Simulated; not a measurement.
# Sc2B4, r2SCAN: a self-consistent calculation at fixed positions

Program: an electronic-structure code (development build), plane waves with its own PAW datasets. The cell is a slab in vacuum. It was generated, and needn't be a real material.

## Input

Lengths are in Å, energies in eV and positions fractional. Keys for the starting density, mixing and convergence are left out.

```yaml
crystal:
  lattice:
    - [3.103285, 0.0, 0.0]
    - [-1.461574, 4.506583, 0.0]
    - [0.0, 0.0, 14.38143]
  atoms:
    - { symbol: Sc, position: [0.790651, 0.243111, 0.068239] }
    - { symbol: Sc, position: [0.533081, 0.55818, 0.227285] }
    - { symbol: B, position: [0.120155, 0.721138, 0.098637] }
    - { symbol: B, position: [0.783716, 0.117957, 0.251225] }
    - { symbol: B, position: [0.614165, 0.643286, 0.04579] }
    - { symbol: B, position: [0.207001, 0.999397, 0.203823] }
kpoints:
  mp_grid: { grid: [6, 4, 1], shift: [0.5, 0.0, 0.0] }
magnetization:
  spin_polarized: false
scf:
  occupations: { method: fermi_dirac, width: 0.0803 }
  lower_state_search: "off"
hamiltonian:
  pseudopotentials: { kind: paw }
  xc: r2scan
basis:
  ecutwfc: 500
```

## Result

- Free energy: -4906.9095 eV per cell, -817.8182 eV per atom (its zero depends on the PAW datasets)
- Energy extrapolated to zero smearing: -4906.8742 eV per cell
- Valence electrons: 34
- k-points at the start of the run: 12
- Spin: not polarised

Electrons near each atom are the smooth valence density's integral over a sphere (radii in Å: Sc 1.40, B 1.15). The spheres may overlap, only waves up to 11 Å⁻¹ are summed, and the values aren't ionic charges.

| Atom | Electrons |
|---|---|
| Sc 1 | 9.75 |
| Sc 2 | 9.68 |
| B 3 | 3.13 |
| B 4 | 2.86 |
| B 5 | 2.98 |
| B 6 | 3.05 |

Long-wave Fourier components of the smooth valence density, as its integral over the cell times exp(-iG·r), in electrons:

| h k l | d, Å | Re | Im |
|---|---|---|---|
| 0 0 1 | 14.381 | 17.2 | -23.2 |
| 0 0 2 | 7.191 | -4.79 | -15.5 |
| 0 0 3 | 4.794 | -2.18 | -0.59 |
| 0 1 0 | 4.507 | -5.47 | -2.94 |
| 0 1 1 | 4.300 | -2.34 | 0.81 |
| 0 1 -1 | 4.300 | -1.60 | -7.83 |
| 0 1 2 | 3.819 | 0.40 | -2.43 |
| 0 1 -2 | 3.819 | 5.04 | -6.05 |
| 0 0 4 | 3.595 | 6.86 | -4.30 |
| 0 1 3 | 3.284 | -4.27 | -5.38 |
| 0 1 -3 | 3.284 | 6.16 | 0.20 |
| 1 0 0 | 2.952 | -3.78 | 7.20 |
| 1 -1 0 | 2.916 | 0.08 | 1.90 |
| 1 0 1 | 2.892 | 3.92 | 9.51 |

This state isn't known to be the ground state.
